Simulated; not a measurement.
# BaGd2CoO5, PBE: a self-consistent calculation at fixed positions

Program: an electronic-structure code (development build), plane waves with its own PAW datasets. The cell is a known structure type with other elements put in, then strained and with its atoms displaced. It was generated, and needn't be a real material.

## Input

Lengths are in Å, energies in eV and positions fractional. Keys for the starting density, mixing and convergence are left out.

```yaml
crystal:
  lattice:
    - [0.083839, 5.991306, -0.00468]
    - [3.849523, 0.054464, -0.03562]
    - [2.020685, 3.027494, -5.889701]
  atoms:
    - { symbol: Ba, position: [0.032289, 0.98359, 0.960268] }
    - { symbol: Gd, position: [0.751345, 0.192239, 0.589639] }
    - { symbol: Gd, position: [0.324915, 0.881335, 0.407891] }
    - { symbol: Co, position: [0.447651, 0.520538, 0.000541] }
    - { symbol: O, position: [0.110276, 0.33196, 0.304985] }
    - { symbol: O, position: [0.60171, 0.33589, 0.328141] }
    - { symbol: O, position: [0.926464, 0.656084, 0.677317] }
    - { symbol: O, position: [0.409535, 0.616854, 0.703466] }
    - { symbol: O, position: [0.518813, 0.040671, 0.977058] }
kpoints:
  mp_grid: { grid: [4, 5, 3], shift: [0.5, 0.0, 0.5] }
magnetization:
  spin_polarized: false
scf:
  occupations: { method: fermi_dirac }
  lower_state_search: "off"
hamiltonian:
  pseudopotentials: { kind: paw }
  xc: pbe
basis:
  ecutwfc: 420
```

## Result

- Free energy: -32572.2709 eV per cell, -3619.1412 eV per atom (its zero depends on the PAW datasets)
- Energy extrapolated to zero smearing: -32571.4820 eV per cell
- Valence electrons: 93
- k-points at the start of the run: 30
- Spin: not polarised

Electrons near each atom are the smooth valence density's integral over a sphere (radii in Å: Ba 1.40, Gd 1.40, Co 1.39, O 0.95). The spheres may overlap, only waves up to 11 Å⁻¹ are summed, and the values aren't ionic charges.

| Atom | Electrons |
|---|---|
| Ba 1 | 7.35 |
| Gd 2 | 16.03 |
| Gd 3 | 16.02 |
| Co 4 | 16.76 |
| O 5 | 5.66 |
| O 6 | 5.60 |
| O 7 | 5.63 |
| O 8 | 5.60 |
| O 9 | 5.66 |

Long-wave Fourier components of the smooth valence density, as its integral over the cell times exp(-iG·r), in electrons:

| h k l | d, Å | Re | Im |
|---|---|---|---|
| 0 0 1 | 5.869 | -6.22 | 2.54 |
| 1 0 1 | 5.338 | -22.7 | -3.12 |
| 1 0 0 | 5.332 | -19.7 | -4.74 |
| 0 1 1 | 3.676 | -15.4 | 2.22 |
| 0 1 0 | 3.637 | -2.45 | -3.28 |
| 1 1 1 | 3.280 | -9.01 | 14.0 |
| 1 0 2 | 3.277 | 4.09 | -8.19 |
| 1 0 -1 | 3.274 | 2.06 | -9.22 |
| 1 -1 0 | 3.197 | -9.26 | 3.87 |
| 2 0 1 | 2.995 | 18.4 | 0.26 |
| 0 0 2 | 2.934 | 15.8 | 3.47 |
| 1 1 2 | 2.883 | 28.7 | -3.58 |
| 1 1 0 | 2.843 | 23.6 | -0.86 |
| 1 -1 -1 | 2.825 | 28.5 | 4.59 |

This state isn't known to be the ground state.
